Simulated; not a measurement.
# Mg4Ti4O12, PBE +U: a self-consistent calculation at fixed positions

Program: an electronic-structure code (development build), plane waves with its own PAW datasets. The cell matches entry 5910000 of the Crystallography Open Database, at 1.047 times its volume per atom.

## Input

Lengths are in Å, energies in eV and positions fractional. Keys for the starting density, mixing and convergence are left out.

```yaml
crystal:
  lattice:
    - [8.88108238, 4.5887779, 0.0]
    - [2.37097505, -4.5887779, 0.0]
    - [3.25505367, 1.68185762, 4.26945508]
  atoms:
    - { symbol: Mg, position: [0.358, 0.0, 0.358] }
    - { symbol: Mg, position: [0.858, 0.5, 0.358] }
    - { symbol: Mg, position: [0.142, 0.5, 0.642] }
    - { symbol: Mg, position: [0.642, 0.0, 0.642] }
    - { symbol: Ti, position: [0.142, 0.0, 0.142] }
    - { symbol: Ti, position: [0.642, 0.5, 0.142] }
    - { symbol: Ti, position: [0.358, 0.5, 0.858] }
    - { symbol: Ti, position: [0.858, 0.0, 0.858] }
    - { symbol: O, position: [0.25, 0.305, 0.25] }
    - { symbol: O, position: [0.75, 0.805, 0.25] }
    - { symbol: O, position: [0.4025, 0.8475, 0.945] }
    - { symbol: O, position: [0.9025, 0.3475, 0.945] }
    - { symbol: O, position: [0.0975, 0.8475, 0.555] }
    - { symbol: O, position: [0.5975, 0.3475, 0.555] }
    - { symbol: O, position: [0.25, 0.195, 0.75] }
    - { symbol: O, position: [0.75, 0.695, 0.75] }
    - { symbol: O, position: [0.0975, 0.6525, 0.055] }
    - { symbol: O, position: [0.5975, 0.1525, 0.055] }
    - { symbol: O, position: [0.4025, 0.6525, 0.445] }
    - { symbol: O, position: [0.9025, 0.1525, 0.445] }
kpoints:
  mp_grid: { grid: [3, 4, 4], shift: [0.5, 0.0, 0.5] }
magnetization:
  spin_polarized: true
scf:
  occupations: { method: fermi_dirac }
hamiltonian:
  pseudopotentials: { kind: paw }
  xc: pbe
  hubbard:
    projectors: all-electron-ortho-atomic
    sites: [{ species: Ti, l: d, u_eff: 5.85 }]
basis:
  ecutwfc: 420
```

## Result

- Free energy: -24511.2753 eV per cell, -1225.5638 eV per atom (its zero depends on the PAW datasets)
- Energy extrapolated to zero smearing: -24511.2753 eV per cell
- Valence electrons: 160
- k-points at the start of the run: 24
- Spin: collinear, with every site's spin moment under 0.01 μB

Electrons near each atom are the smooth valence density's integral over a sphere (radii in Å: Mg 1.40, Ti 1.40, O 0.95). The spheres may overlap, only waves up to 11 Å⁻¹ are summed, and the values aren't ionic charges.

| Atom | Electrons |
|---|---|
| Mg 1 | 9.73 |
| Mg 2 | 9.73 |
| Mg 3 | 9.73 |
| Mg 4 | 9.73 |
| Ti 5 | 11.11 |
| Ti 6 | 11.11 |
| Ti 7 | 11.11 |
| Ti 8 | 11.11 |
| O 9 | 5.73 |
| O 10 | 5.73 |
| O 11 | 5.73 |
| O 12 | 5.73 |
| O 13 | 5.73 |
| O 14 | 5.73 |
| O 15 | 5.73 |
| O 16 | 5.73 |
| O 17 | 5.73 |
| O 18 | 5.73 |
| O 19 | 5.73 |
| O 20 | 5.73 |

Long-wave Fourier components of the smooth valence density, as its integral over the cell times exp(-iG·r), in electrons:

| h k l | d, Å | Re | Im |
|---|---|---|---|
| 2 0 1 | 4.771 | -3.15 | 0.00 |
| 0 0 1 | 4.269 | 1.62 | 0.00 |
| 1 -1 0 | 4.269 | 1.62 | 0.00 |
| 1 1 0 | 4.269 | 1.62 | 0.00 |
| 1 -1 1 | 3.793 | -20.1 | 0.00 |
| 2 0 0 | 3.793 | -20.1 | 0.00 |
| 1 1 1 | 3.793 | -20.1 | 0.00 |
| 2 0 2 | 2.794 | -43.7 | 0.00 |
| 3 -1 1 | 2.794 | -43.7 | 0.00 |
| 3 1 1 | 2.794 | -43.7 | 0.00 |
| 1 -1 -1 | 2.583 | 27.8 | 0.00 |
| 1 1 -1 | 2.583 | 27.8 | 0.00 |
| 0 2 0 | 2.583 | 27.8 | 0.00 |
| 3 -1 2 | 2.411 | 0.53 | 0.00 |

This state isn't known to be the ground state.
